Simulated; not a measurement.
# Cu2Ga2S4, a composed functional: a self-consistent calculation at fixed positions

Program: an electronic-structure code (development build), plane waves with its own PAW datasets. The cell is strained, with displaced atoms. It was generated, and needn't be a real material.

## Input

Lengths are in Å, energies in eV and positions fractional. Keys for the starting density, mixing and convergence are left out.

```yaml
crystal:
  lattice:
    - [0.010143, 5.176991, 0.000336]
    - [5.147738, 0.010143, 0.019665]
    - [2.559681, 2.593238, -5.112422]
  atoms:
    - { symbol: Cu, position: [0.996224, 0.007153, 0.991985] }
    - { symbol: Cu, position: [0.753788, 0.241599, 0.504326] }
    - { symbol: Ga, position: [0.509235, 0.488538, 0.988704] }
    - { symbol: Ga, position: [0.257673, 0.743589, 0.498836] }
    - { symbol: S, position: [0.380627, 0.384321, 0.744232] }
    - { symbol: S, position: [0.620854, 0.123668, 0.255603] }
    - { symbol: S, position: [0.86772, 0.869503, 0.749306] }
    - { symbol: S, position: [0.133887, 0.623024, 0.241938] }
kpoints:
  mp_grid: { grid: [2, 2, 2], shift: [0, 0, 0] }
magnetization:
  spin_polarized: false
scf:
  occupations: { method: fermi_dirac }
hamiltonian:
  pseudopotentials: { kind: paw }
  xc:
    exchange: pbe
    correlation: pbe
    exx: { coeff: 0.468, omega: 0.161 }
basis:
  ecutwfc: 420
```

## Result

The hybrid ran on the mesh above. Its free energy and density were then corrected to a 4×4×4 mesh, by adding the change that a PBE run showed between the two meshes.

- Free energy: -24433.2563 eV per cell, -3054.1570 eV per atom (its zero depends on the PAW datasets)
- Valence electrons: 88
- k-points at the start of the run: 8
- Spin: not polarised

Electrons near each atom are the smooth valence density's integral over a sphere (radii in Å: Cu 1.40, Ga 1.40, S 1.32). The spheres may overlap, only waves up to 11 Å⁻¹ are summed, and the values aren't ionic charges.

| Atom | Electrons |
|---|---|
| Cu 1 | 18.94 |
| Cu 2 | 19.06 |
| Ga 3 | 12.56 |
| Ga 4 | 12.48 |
| S 5 | 5.75 |
| S 6 | 5.69 |
| S 7 | 5.70 |
| S 8 | 5.61 |

Long-wave Fourier components of the smooth valence density, as the integral over the cell of the density times exp(-iG·r), in electrons:

| h k l | d, Å | Re | Im |
|---|---|---|---|
| 0 0 1 | 5.122 | -0.15 | 2.02 |
| 1 0 0 | 4.621 | 5.48 | 7.10 |
| 1 0 1 | 4.620 | 5.46 | -5.12 |
| 0 1 0 | 4.614 | 6.25 | -7.29 |
| 0 1 1 | 4.586 | 5.80 | 4.74 |
| 1 1 1 | 3.657 | -0.01 | 1.21 |
| 1 -1 0 | 3.643 | -0.01 | 2.19 |
| 1 1 0 | 2.984 | 47.4 | 10.7 |
| 1 -1 1 | 2.976 | 46.9 | 9.49 |
| 1 1 2 | 2.969 | 47.3 | -8.21 |
| 1 -1 -1 | 2.961 | 46.7 | -13.5 |
| 0 1 -1 | 2.856 | 4.80 | 4.57 |
| 1 0 -1 | 2.851 | 6.69 | -4.98 |
| 1 0 2 | 2.850 | 6.28 | 6.47 |

This state isn't known to be the ground state.
